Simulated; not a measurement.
# Er5N5, a composed functional: a self-consistent calculation at fixed positions

Program: an electronic-structure code (development build), plane waves with its own PAW datasets. The cell is a slab in vacuum. It was generated, and needn't be a real material.

## Input

Lengths are in Å, energies in eV and positions fractional. Keys for the starting density, mixing and convergence are left out.

```yaml
crystal:
  lattice:
    - [3.484518, 0.0, 0.0]
    - [0.021311, 3.462231, 0.0]
    - [0.0, 0.0, 26.89577509]
  atoms:
    - { symbol: Er, position: [0.264974, 0.740911, 0.31603477], spin: 3.0 }
    - { symbol: Er, position: [0.744272, 0.23849, 0.41053064], spin: -3.0 }
    - { symbol: Er, position: [0.302006, 0.775832, 0.50541538], spin: 3.0 }
    - { symbol: Er, position: [0.739428, 0.261885, 0.59100345], spin: -3.0 }
    - { symbol: Er, position: [0.224706, 0.757392, 0.68396523], spin: 3.0 }
    - { symbol: "N", position: [0.753845, 0.216982, 0.32062831] }
    - { symbol: "N", position: [0.249666, 0.742639, 0.41431254] }
    - { symbol: "N", position: [0.750912, 0.230808, 0.50422748] }
    - { symbol: "N", position: [0.261064, 0.716242, 0.59149121] }
    - { symbol: "N", position: [0.783564, 0.278159, 0.68249515] }
kpoints:
  mp_grid: { grid: [5, 5, 1], shift: [0.0, 0.0, 0.0] }
magnetization:
  spin_polarized: true
scf:
  occupations: { method: fermi_dirac }
hamiltonian:
  pseudopotentials: { kind: paw }
  xc: { exchange: { pbe: 0.3, rpbe: 0.7 }, correlation: lyp }
efield:
  axis: 3
  dipole_correction: true
basis:
  ecutwfc: 420
```

## Result

- Free energy: -62369.4688 eV per cell, -6236.9469 eV per atom (its zero depends on the PAW datasets)
- Energy extrapolated to zero smearing: -62369.3793 eV per cell
- Valence electrons: 135
- k-points at the start of the run: 13
- Spin: collinear
- Total spin moment of the cell: about 2.8 μB

Electrons near each atom are the smooth valence density's integral over a sphere (radii in Å: Er 1.40, N 1.02). The spheres may overlap, only waves up to 11 Å⁻¹ are summed, and the values aren't ionic charges. The spin moments are the program's own, from other spheres that don't overlap.

| Atom | Electrons | Spin moment, μB |
|---|---|---|
| Er 1 | 19.90 | 2.73 |
| Er 2 | 19.96 | -2.82 |
| Er 3 | 20.09 | 2.83 |
| Er 4 | 20.06 | -2.82 |
| Er 5 | 19.94 | 2.77 |
| N 6 | 4.77 | 0.03 |
| N 7 | 4.80 | -0.01 |
| N 8 | 4.87 | 0.02 |
| N 9 | 4.87 | -0.01 |
| N 10 | 4.77 | 0.04 |

Long-wave Fourier components of the smooth valence density, as its integral over the cell times exp(-iG·r), in electrons:

| h k l | d, Å | Re | Im |
|---|---|---|---|
| 0 0 1 | 26.896 | -94.0 | 1.25 |
| 0 0 2 | 13.448 | 13.5 | -1.92 |
| 0 0 3 | 8.965 | 29.5 | 2.08 |
| 0 0 4 | 6.724 | -12.0 | -2.22 |
| 0 0 5 | 5.379 | -19.3 | 2.53 |
| 0 0 6 | 4.483 | 14.7 | -2.80 |
| 0 0 7 | 3.842 | 16.9 | 3.09 |
| 1 0 0 | 3.485 | -4.99 | -10.6 |
| 0 1 0 | 3.462 | 1.92 | 11.5 |
| 1 0 1 | 3.456 | 6.16 | 4.12 |
| 1 0 -1 | 3.456 | 5.49 | -3.29 |
| 0 1 1 | 3.434 | -2.45 | -2.55 |
| 0 1 -1 | 3.434 | -1.81 | 0.27 |
| 1 0 2 | 3.373 | -7.89 | 12.1 |

This state isn't known to be the ground state. An open f shell has many self-consistent states, and a run often ends in a higher one.
